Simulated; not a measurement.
# Ag5Ba2LaS6, a composed functional: a self-consistent calculation at fixed positions

Program: an electronic-structure code (development build), plane waves with its own PAW datasets. The cell is strained, with displaced atoms. It was generated, and needn't be a real material.

## Input

Lengths are in Å, energies in eV and positions fractional. Keys for the starting density, mixing and convergence are left out.

```yaml
crystal:
  lattice:
    - [0.035537, 4.17144, -0.010805]
    - [7.073428, -2.02728, -0.064089]
    - [1.070359, 0.036448, -11.285525]
  atoms:
    - { symbol: Ag, position: [0.014337, 0.058103, 0.753957] }
    - { symbol: Ag, position: [0.970285, 0.952714, 0.247084] }
    - { symbol: Ag, position: [0.983417, 0.012742, 0.994838] }
    - { symbol: Ba, position: [0.241238, 0.520863, 0.303417] }
    - { symbol: Ba, position: [0.787832, 0.459473, 0.705047] }
    - { symbol: La, position: [0.500385, 0.004911, 0.488376] }
    - { symbol: S, position: [0.170908, 0.346944, 0.897946] }
    - { symbol: S, position: [0.839664, 0.674879, 0.093601] }
    - { symbol: S, position: [0.114898, 0.272689, 0.544617] }
    - { symbol: S, position: [0.870997, 0.732621, 0.44019] }
    - { symbol: Ag, position: [0.364402, 0.686018, 0.980064] }
    - { symbol: Ag, position: [0.700375, 0.288967, 0.052939] }
    - { symbol: S, position: [0.41834, 0.815496, 0.743436] }
    - { symbol: S, position: [0.597484, 0.168345, 0.262864] }
kpoints:
  mp_grid: { grid: [5, 3, 2], shift: [0.0, 0.5, 0.5] }
magnetization:
  spin_polarized: false
scf:
  occupations: { method: fermi_dirac }
  lower_state_search: "off"
hamiltonian:
  pseudopotentials: { kind: paw }
  xc: { exchange: { slater: 0.55, rpw86: 0.45 }, correlation: lyp }
basis:
  ecutwfc: 420
```

## Result

- Free energy: -60660.3010 eV per cell, -4332.8786 eV per atom (its zero depends on the PAW datasets)
- Energy extrapolated to zero smearing: -60660.3000 eV per cell
- Valence electrons: 162
- k-points at the start of the run: 15
- Spin: not polarised

Electrons near each atom are the smooth valence density's integral over a sphere (radii in Å: Ag 1.40, Ba 1.40, La 1.40, S 1.32). The spheres may overlap, only waves up to 11 Å⁻¹ are summed, and the values aren't ionic charges.

| Atom | Electrons |
|---|---|
| Ag 1 | 18.01 |
| Ag 2 | 18.07 |
| Ag 3 | 18.07 |
| Ba 4 | 7.36 |
| Ba 5 | 7.37 |
| La 6 | 8.19 |
| S 7 | 5.33 |
| S 8 | 5.38 |
| S 9 | 5.37 |
| S 10 | 5.37 |
| Ag 11 | 18.10 |
| Ag 12 | 18.04 |
| S 13 | 5.22 |
| S 14 | 5.41 |

Long-wave Fourier components of the smooth valence density, as the integral over the cell of the density times exp(-iG·r), in electrons:

| h k l | d, Å | Re | Im |
|---|---|---|---|
| 0 0 1 | 11.274 | 37.0 | -3.90 |
| 0 1 0 | 7.052 | 30.7 | -3.94 |
| 0 1 1 | 6.280 | 5.69 | -1.06 |
| 0 1 -1 | 5.717 | -5.22 | 0.38 |
| 0 0 2 | 5.637 | 10.3 | -1.82 |
| 0 1 2 | 4.646 | -24.1 | 4.04 |
| 0 1 -2 | 4.196 | -2.42 | -0.17 |
| 1 0 0 | 4.018 | 28.5 | 6.28 |
| 1 -1 0 | 3.982 | 17.0 | 12.1 |
| 1 0 1 | 3.826 | 14.7 | 5.55 |
| 1 -1 -1 | 3.784 | 13.0 | 5.64 |
| 0 0 3 | 3.758 | 31.4 | -8.12 |
| 1 0 -1 | 3.744 | -5.11 | 1.98 |
| 1 -1 1 | 3.726 | -8.05 | 10.1 |

This state isn't known to be the ground state.
